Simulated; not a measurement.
# Cs3F6Tl, a composed functional: a self-consistent calculation at fixed positions

Program: an electronic-structure code (development build), plane waves with its own PAW datasets. The cell is a known structure type with other elements put in, then strained and with its atoms displaced. It was generated, and needn't be a real material.

## Input

Lengths are in Å, energies in eV and positions fractional. Keys for the starting density, mixing and convergence are left out.

```yaml
crystal:
  lattice:
    - [-0.052994, 6.670281, -0.018014]
    - [6.591467, -0.052994, 0.020812]
    - [3.254209, 3.321651, -4.810332]
  atoms:
    - { symbol: Cs, position: [0.477643, 0.486262, 0.022208] }
    - { symbol: F, position: [0.213493, 0.204349, 0.587759] }
    - { symbol: F, position: [0.805519, 0.810969, 0.401431] }
    - { symbol: Cs, position: [0.737267, 0.236594, 0.510189] }
    - { symbol: Cs, position: [0.248529, 0.756245, 0.512849] }
    - { symbol: F, position: [0.009939, 0.303756, 0.995507] }
    - { symbol: F, position: [0.287288, 0.994746, 0.99813] }
    - { symbol: F, position: [0.008612, 0.727707, 0.991497] }
    - { symbol: F, position: [0.714952, 0.012057, 0.007011] }
    - { symbol: Tl, position: [0.994541, 0.006424, 0.001584] }
kpoints:
  mp_grid: { grid: [4, 4, 4], shift: [0.5, 0.0, 0.5] }
magnetization:
  spin_polarized: false
scf:
  occupations: { method: fermi_dirac }
  lower_state_search: "off"
hamiltonian:
  pseudopotentials: { kind: paw }
  xc: { exchange: rpbe, correlation: lyp }
basis:
  ecutwfc: 420
```

## Result

- Free energy: -33341.4763 eV per cell, -3334.1476 eV per atom (its zero depends on the PAW datasets)
- Energy extrapolated to zero smearing: -33341.4763 eV per cell
- Valence electrons: 82
- k-points at the start of the run: 32
- Spin: not polarised

Electrons near each atom are the smooth valence density's integral over a sphere (radii in Å: Cs 1.40, F 0.96, Tl 1.40). The spheres may overlap, only waves up to 11 Å⁻¹ are summed, and the values aren't ionic charges.

| Atom | Electrons |
|---|---|
| Cs 1 | 6.70 |
| F 2 | 6.77 |
| F 3 | 6.79 |
| Cs 4 | 6.72 |
| Cs 5 | 6.73 |
| F 6 | 6.80 |
| F 7 | 6.80 |
| F 8 | 6.84 |
| F 9 | 6.84 |
| Tl 10 | 12.73 |

Long-wave Fourier components of the smooth valence density, as its integral over the cell times exp(-iG·r), in electrons:

| h k l | d, Å | Re | Im |
|---|---|---|---|
| 1 0 1 | 5.495 | 19.2 | -0.07 |
| 1 0 0 | 5.468 | 17.8 | -1.55 |
| 0 1 0 | 5.454 | 19.4 | -1.10 |
| 0 1 1 | 5.422 | 16.5 | -0.51 |
| 0 0 1 | 4.812 | 19.2 | -0.11 |
| 1 -1 0 | 4.726 | 10.2 | 0.42 |
| 1 1 1 | 4.651 | 11.8 | -0.13 |
| 1 -1 1 | 3.385 | 3.74 | -0.59 |
| 1 -1 -1 | 3.358 | 2.01 | 2.36 |
| 1 1 0 | 3.345 | 4.15 | 2.75 |
| 1 1 2 | 3.343 | 4.00 | -0.22 |
| 2 0 1 | 3.335 | 31.3 | -0.48 |
| 0 2 1 | 3.295 | 31.3 | -0.58 |
| 1 0 2 | 2.897 | 4.26 | 0.77 |

This state isn't known to be the ground state.
